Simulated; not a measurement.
# B, r2SCAN: a self-consistent calculation at fixed positions

Program: an electronic-structure code (development build), plane waves with its own PAW datasets. The system is an isolated atom, molecule or cluster in a periodic box.

## Input

Lengths are in Å, energies in eV and positions fractional. Keys for the starting density, mixing and convergence are left out.

```yaml
crystal:
  lattice:
    - [10.709777, 0.0, 0.0]
    - [0.0, 10.455682, 0.0]
    - [0.0, 0.0, 10.300743]
  atoms:
    - { symbol: B, position: [0.5, 0.5, 0.5], spin: 1.0 }
kpoints:
  mp_grid: { grid: [1, 1, 1], shift: [0.0, 0.0, 0.0] }
magnetization:
  spin_polarized: true
scf:
  occupations: { method: gaussian, width: 0.1771 }
hamiltonian:
  pseudopotentials: { kind: paw }
  xc: r2scan
basis:
  ecutwfc: 500
```

## Result

- Free energy: -150.3632 eV per cell, -150.3632 eV per atom (its zero depends on the PAW datasets)
- Energy extrapolated to zero smearing: -150.3632 eV per cell
- Valence electrons: 3
- k-points at the start of the run: 1 (the crystal's symmetry wasn't imposed)
- Spin: collinear
- Total spin moment of the cell: about 1.0 μB

Electrons near each atom are the smooth valence density's integral over a sphere (radii in Å: B 1.15). The spheres may overlap, only waves up to 11 Å⁻¹ are summed, and the values aren't ionic charges. The spin moments are the program's own, from other spheres that don't overlap.

| Atom | Electrons | Spin moment, μB |
|---|---|---|
| B 1 | 1.89 | 1.00 |

Long-wave Fourier components of the smooth valence density, as its integral over the cell times exp(-iG·r), in electrons:

| h k l | d, Å | Re | Im |
|---|---|---|---|
| 1 0 0 | 10.710 | -2.77 | 0.00 |
| 0 1 0 | 10.456 | -2.75 | 0.00 |
| 0 0 1 | 10.301 | -2.75 | 0.00 |
| 1 1 0 | 7.481 | 2.61 | 0.00 |
| 1 -1 0 | 7.481 | 2.47 | 0.00 |
| 1 0 1 | 7.424 | 2.60 | 0.00 |
| 1 0 -1 | 7.424 | 2.48 | 0.00 |
| 0 1 1 | 7.338 | 2.45 | 0.00 |
| 0 1 -1 | 7.338 | 2.59 | 0.00 |
| 1 1 1 | 6.053 | -2.39 | 0.00 |
| 1 1 -1 | 6.053 | -2.40 | 0.00 |
| 1 -1 1 | 6.053 | -2.39 | 0.00 |
| 1 -1 -1 | 6.053 | -2.15 | 0.00 |
| 2 0 0 | 5.355 | 2.19 | 0.00 |

This state isn't known to be the ground state.
